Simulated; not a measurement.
# Sn6Gd2, PBE: a self-consistent calculation at fixed positions

Program: an electronic-structure code (development build), plane waves with its own PAW datasets. The cell matches entry 1523859 of the Crystallography Open Database, at 1.014 times its volume per atom.

## Input

Lengths are in Å, energies in eV and positions fractional. Keys for the starting density, mixing and convergence are left out.

```yaml
crystal:
  lattice:
    - [4.69190152, 0.0, 0.0]
    - [0.0, 9.38380304, 0.0]
    - [0.0, 0.0, 4.69190152]
  atoms:
    - { symbol: Sn, position: [0.0, 0.25, 0.5] }
    - { symbol: Sn, position: [0.0, 0.75, 0.5] }
    - { symbol: Sn, position: [0.5, 0.0, 0.5] }
    - { symbol: Sn, position: [0.5, 0.5, 0.5] }
    - { symbol: Sn, position: [0.5, 0.25, 0.0] }
    - { symbol: Sn, position: [0.5, 0.75, 0.0] }
    - { symbol: Gd, position: [0.0, 0.0, 0.0], spin: 7.0 }
    - { symbol: Gd, position: [0.0, 0.5, 0.0], spin: -7.0 }
kpoints:
  mp_grid: { grid: [4, 2, 4], shift: [0.0, 0.5, 0.0] }
magnetization:
  spin_polarized: true
scf:
  occupations: { method: methfessel_paxton, width: 0.2423 }
hamiltonian:
  pseudopotentials: { kind: paw }
  xc: pbe
basis:
  ecutwfc: 420
```

## Result

- Free energy: -54813.4824 eV per cell, -6851.6853 eV per atom (its zero depends on the PAW datasets)
- Energy extrapolated to zero smearing: -54813.4854 eV per cell
- Valence electrons: 120
- k-points at the start of the run: 6
- Spin: collinear
- Total spin moment of the cell: about 0.0 μB

Electrons near each atom are the smooth valence density's integral over a sphere (radii in Å: Sn 1.40, Gd 1.40). The spheres may overlap, only waves up to 11 Å⁻¹ are summed, and the values aren't ionic charges. The spin moments are the program's own, from other spheres that don't overlap.

| Atom | Electrons | Spin moment, μB |
|---|---|---|
| Sn 1 | 12.23 | 0.00 |
| Sn 2 | 12.23 | 0.00 |
| Sn 3 | 12.25 | -0.03 |
| Sn 4 | 12.25 | 0.03 |
| Sn 5 | 12.23 | 0.00 |
| Sn 6 | 12.23 | 0.00 |
| Gd 7 | 15.74 | 6.92 |
| Gd 8 | 15.74 | -6.92 |

Long-wave Fourier components of the smooth valence density, as its integral over the cell times exp(-iG·r), in electrons:

| h k l | d, Å | Re | Im |
|---|---|---|---|
| 0 0 1 | 4.692 | 6.01 | 0.00 |
| 0 2 0 | 4.692 | 6.04 | 0.00 |
| 1 0 0 | 4.692 | 6.01 | 0.00 |
| 0 2 1 | 3.318 | 4.73 | 0.00 |
| 0 2 -1 | 3.318 | 4.73 | 0.00 |
| 1 0 1 | 3.318 | 4.77 | 0.00 |
| 1 0 -1 | 3.318 | 4.77 | 0.00 |
| 1 2 0 | 3.318 | 4.73 | 0.00 |
| 1 -2 0 | 3.318 | 4.73 | 0.00 |
| 1 2 1 | 2.709 | 63.3 | 0.00 |
| 1 2 -1 | 2.709 | 63.3 | 0.00 |
| 1 -2 1 | 2.709 | 63.3 | 0.00 |
| 1 -2 -1 | 2.709 | 63.3 | 0.00 |
| 0 0 2 | 2.346 | 54.2 | 0.00 |

This state isn't known to be the ground state.
